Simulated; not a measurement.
# LiBa2OsO6, a composed functional: a self-consistent calculation at fixed positions

Program: an electronic-structure code (development build), plane waves with its own PAW datasets. The cell is strained, with displaced atoms. It was generated, and needn't be a real material.

## Input

Lengths are in Å, energies in eV and positions fractional. Keys for the starting density, mixing and convergence are left out.

```yaml
crystal:
  lattice:
    - [0.032028, 4.068037, 4.157706]
    - [4.057187, 0.030256, 4.159478]
    - [4.026855, 4.039476, 0.060588]
  atoms:
    - { symbol: Li, position: [0.495183, 0.48844, 0.508541] }
    - { symbol: Ba, position: [0.222666, 0.260578, 0.23733] }
    - { symbol: Ba, position: [0.765386, 0.730232, 0.738909] }
    - { symbol: Os, position: [0.00151, 0.026639, 0.96815] }
    - { symbol: O, position: [0.753594, 0.252149, 0.227224] }
    - { symbol: O, position: [0.209756, 0.782471, 0.199424] }
    - { symbol: O, position: [0.238301, 0.779335, 0.754524] }
    - { symbol: O, position: [0.752107, 0.243203, 0.768726] }
    - { symbol: O, position: [0.213021, 0.244785, 0.782383] }
    - { symbol: O, position: [0.757873, 0.761977, 0.235613] }
kpoints:
  mp_grid: { grid: [2, 2, 2], shift: [0, 0, 0] }
magnetization:
  spin_polarized: false
scf:
  occupations: { method: fermi_dirac }
hamiltonian:
  pseudopotentials: { kind: paw }
  xc:
    exchange: hjs_pbesol
    correlation: pbesol
    exx: { coeff: 0.183, omega: 0.167 }
basis:
  ecutwfc: 420
```

## Result

The hybrid ran on the mesh above. Its free energy and density were then corrected to a 4×4×4 mesh, by adding the change that a PBEsol run showed between the two meshes.

- Free energy: -26624.2349 eV per cell, -2662.4235 eV per atom (its zero depends on the PAW datasets)
- Valence electrons: 75
- k-points at the start of the run: 8
- Spin: not polarised

Electrons near each atom are the smooth valence density's integral over a sphere (radii in Å: Li 1.40, Ba 1.40, Os 1.40, O 0.95). The spheres may overlap, only waves up to 11 Å⁻¹ are summed, and the values aren't ionic charges.

| Atom | Electrons |
|---|---|
| Li 1 | 3.03 |
| Ba 2 | 7.38 |
| Ba 3 | 7.38 |
| Os 4 | 16.45 |
| O 5 | 5.68 |
| O 6 | 5.78 |
| O 7 | 5.72 |
| O 8 | 5.75 |
| O 9 | 5.80 |
| O 10 | 5.62 |

Long-wave Fourier components of the smooth valence density, as its integral over the cell times exp(-iG·r), in electrons:

| h k l | d, Å | Re | Im |
|---|---|---|---|
| 1 1 1 | 4.739 | 13.5 | 0.50 |
| 0 1 0 | 4.693 | 11.2 | -2.32 |
| 1 0 0 | 4.690 | 14.8 | 0.37 |
| 0 0 1 | 4.647 | 14.3 | 2.51 |
| 1 1 0 | 4.128 | 13.0 | -3.57 |
| 1 0 1 | 4.038 | 14.0 | -0.01 |
| 0 1 1 | 4.026 | 13.0 | -0.86 |
| 2 1 1 | 2.908 | 8.76 | -1.58 |
| 1 2 1 | 2.904 | 7.83 | 1.67 |
| 0 1 -1 | 2.866 | 7.73 | -3.24 |
| 1 0 -1 | 2.860 | 7.83 | -2.62 |
| 1 1 2 | 2.851 | 8.46 | 0.57 |
| 1 -1 0 | 2.851 | 7.88 | -0.52 |
| 2 2 1 | 2.499 | 6.91 | -1.27 |

This state isn't known to be the ground state.
